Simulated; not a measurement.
# H2O2TiC2, a composed functional: a self-consistent calculation at fixed positions

Program: an electronic-structure code (development build), plane waves with its own PAW datasets. The cell is a known structure type with other elements put in, at an estimated volume. It was generated, and needn't be a real material.

## Input

Lengths are in Å, energies in eV and positions fractional. Keys for the starting density, mixing and convergence are left out.

```yaml
crystal:
  lattice:
    - [2.66807494, 0.0, 0.0]
    - [-1.33403747, 2.31062561, 0.0]
    - [0.0, 0.0, 28.36026723]
  atoms:
    - { symbol: H, position: [0.66667, 0.33333, 0.38533] }
    - { symbol: O, position: [0.66667, 0.33333, 0.41826] }
    - { symbol: Ti, position: [0.0, 0.0, 0.45852] }
    - { symbol: O, position: [0.33333, 0.66667, 0.49822] }
    - { symbol: H, position: [0.33333, 0.66667, 0.53125] }
    - { symbol: C, position: [0.33333, 0.66667, 0.61751] }
    - { symbol: C, position: [0.66667, 0.33333, 0.6175] }
kpoints:
  mp_grid: { grid: [8, 8, 1], shift: [0.0, 0.0, 0.0] }
magnetization:
  spin_polarized: false
scf:
  occupations: { method: gaussian, width: 0.2782 }
  lower_state_search: "off"
hamiltonian:
  pseudopotentials: { kind: paw }
  xc: { exchange: pbe, correlation: vwn5 }
basis:
  ecutwfc: 420
```

## Result

- Free energy: -4218.3314 eV per cell, -602.6188 eV per atom (its zero depends on the PAW datasets)
- Energy extrapolated to zero smearing: -4218.3009 eV per cell
- Valence electrons: 34
- k-points at the start of the run: 10
- Spin: not polarised

Electrons near each atom are the smooth valence density's integral over a sphere (radii in Å: H 0.66, O 0.95, Ti 1.40, C 1.06). The spheres may overlap, only waves up to 11 Å⁻¹ are summed, and the values aren't ionic charges.

| Atom | Electrons |
|---|---|
| H 1 | 1.15 |
| O 2 | 6.14 |
| Ti 3 | 13.00 |
| O 4 | 6.15 |
| H 5 | 1.14 |
| C 6 | 4.25 |
| C 7 | 4.25 |

Long-wave Fourier components of the smooth valence density, as its integral over the cell times exp(-iG·r), in electrons:

| h k l | d, Å | Re | Im |
|---|---|---|---|
| 0 0 1 | 28.360 | -30.3 | -1.17 |
| 0 0 2 | 14.180 | 20.8 | 3.83 |
| 0 0 3 | 9.453 | -9.73 | -8.22 |
| 0 0 4 | 7.090 | 1.20 | 12.9 |
| 0 0 5 | 5.672 | 2.47 | -15.7 |
| 0 0 6 | 4.727 | -1.72 | 15.0 |
| 0 0 7 | 4.051 | -1.13 | -10.8 |
| 0 0 8 | 3.545 | 3.47 | 4.67 |
| 0 0 9 | 3.151 | -3.80 | 0.78 |
| 0 0 10 | 2.836 | 2.22 | -3.72 |
| 0 0 11 | 2.578 | 0.07 | 3.69 |
| 0 0 12 | 2.363 | -1.75 | -1.64 |
| 0 1 0 | 2.311 | 0.13 | 0.00 |
| 1 0 0 | 2.311 | 0.13 | 0.00 |

This state isn't known to be the ground state.
